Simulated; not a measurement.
# Dy2Cs2Cd2Se6, a composed functional: a self-consistent calculation at fixed positions

Program: an electronic-structure code (development build), plane waves with its own PAW datasets. The cell matches entry 4313794 of the Crystallography Open Database, at 1.014 times its volume per atom.

## Input

Lengths are in Å, energies in eV and positions fractional. Keys for the starting density, mixing and convergence are left out.

```yaml
crystal:
  lattice:
    - [4.261963, 0.0, 0.0]
    - [2.130982, -7.95113, 0.0]
    - [0.0, 0.0, -11.135219]
  atoms:
    - { symbol: Dy, position: [0.0, 0.0, 0.0] }
    - { symbol: Dy, position: [0.0, 0.0, 0.5] }
    - { symbol: Cs, position: [0.74261, 0.51478, 0.75] }
    - { symbol: Cs, position: [0.25739, 0.48522, 0.25] }
    - { symbol: Cd, position: [0.45829, 0.08342, 0.75] }
    - { symbol: Cd, position: [0.54171, 0.91658, 0.25] }
    - { symbol: Se, position: [0.3798, 0.2404, 0.95469] }
    - { symbol: Se, position: [0.6202, 0.7596, 0.45469] }
    - { symbol: Se, position: [0.6202, 0.7596, 0.04531] }
    - { symbol: Se, position: [0.3798, 0.2404, 0.54531] }
    - { symbol: Se, position: [0.05976, 0.88048, 0.75] }
    - { symbol: Se, position: [0.94024, 0.11952, 0.25] }
kpoints:
  mp_grid: { grid: [5, 3, 2], shift: [0.0, 0.5, 0.5] }
magnetization:
  spin_polarized: false
scf:
  occupations: { method: fermi_dirac, width: 0.0131 }
  lower_state_search: "off"
hamiltonian:
  pseudopotentials: { kind: paw }
  xc: { exchange: pbe, correlation: lda }
basis:
  ecutwfc: 420
```

## Result

- Free energy: -82502.8082 eV per cell, -6875.2340 eV per atom (its zero depends on the PAW datasets)
- Energy extrapolated to zero smearing: -82502.7848 eV per cell
- Valence electrons: 194
- k-points at the start of the run: 8
- Spin: not polarised

Electrons near each atom are the smooth valence density's integral over a sphere (radii in Å: Dy 1.40, Cs 1.40, Cd 1.40, Se 1.40). The spheres may overlap, only waves up to 11 Å⁻¹ are summed, and the values aren't ionic charges.

| Atom | Electrons |
|---|---|
| Dy 1 | 17.81 |
| Dy 2 | 17.81 |
| Cs 3 | 6.72 |
| Cs 4 | 6.72 |
| Cd 5 | 18.86 |
| Cd 6 | 18.86 |
| Se 7 | 15.09 |
| Se 8 | 15.09 |
| Se 9 | 15.09 |
| Se 10 | 15.09 |
| Se 11 | 15.15 |
| Se 12 | 15.15 |

Long-wave Fourier components of the smooth valence density, as its integral over the cell times exp(-iG·r), in electrons:

| h k l | d, Å | Re | Im |
|---|---|---|---|
| 0 1 0 | 7.951 | 79.8 | 0.00 |
| 0 1 1 | 6.471 | 13.3 | 0.00 |
| 0 1 -1 | 6.471 | -13.3 | 0.00 |
| 0 0 2 | 5.568 | 6.05 | 0.00 |
| 0 1 2 | 4.561 | -3.24 | 0.00 |
| 0 1 -2 | 4.561 | -3.24 | 0.00 |
| 1 1 0 | 4.117 | -14.5 | 0.00 |
| 1 0 0 | 4.117 | -14.5 | 0.00 |
| 0 2 0 | 3.976 | 5.56 | 0.00 |
| 1 1 1 | 3.861 | -18.0 | 0.00 |
| 1 1 -1 | 3.861 | 18.0 | 0.00 |
| 1 0 1 | 3.861 | 18.0 | 0.00 |
| 1 0 -1 | 3.861 | -18.0 | 0.00 |
| 0 2 1 | 3.744 | 4.86 | 0.00 |

This state isn't known to be the ground state.
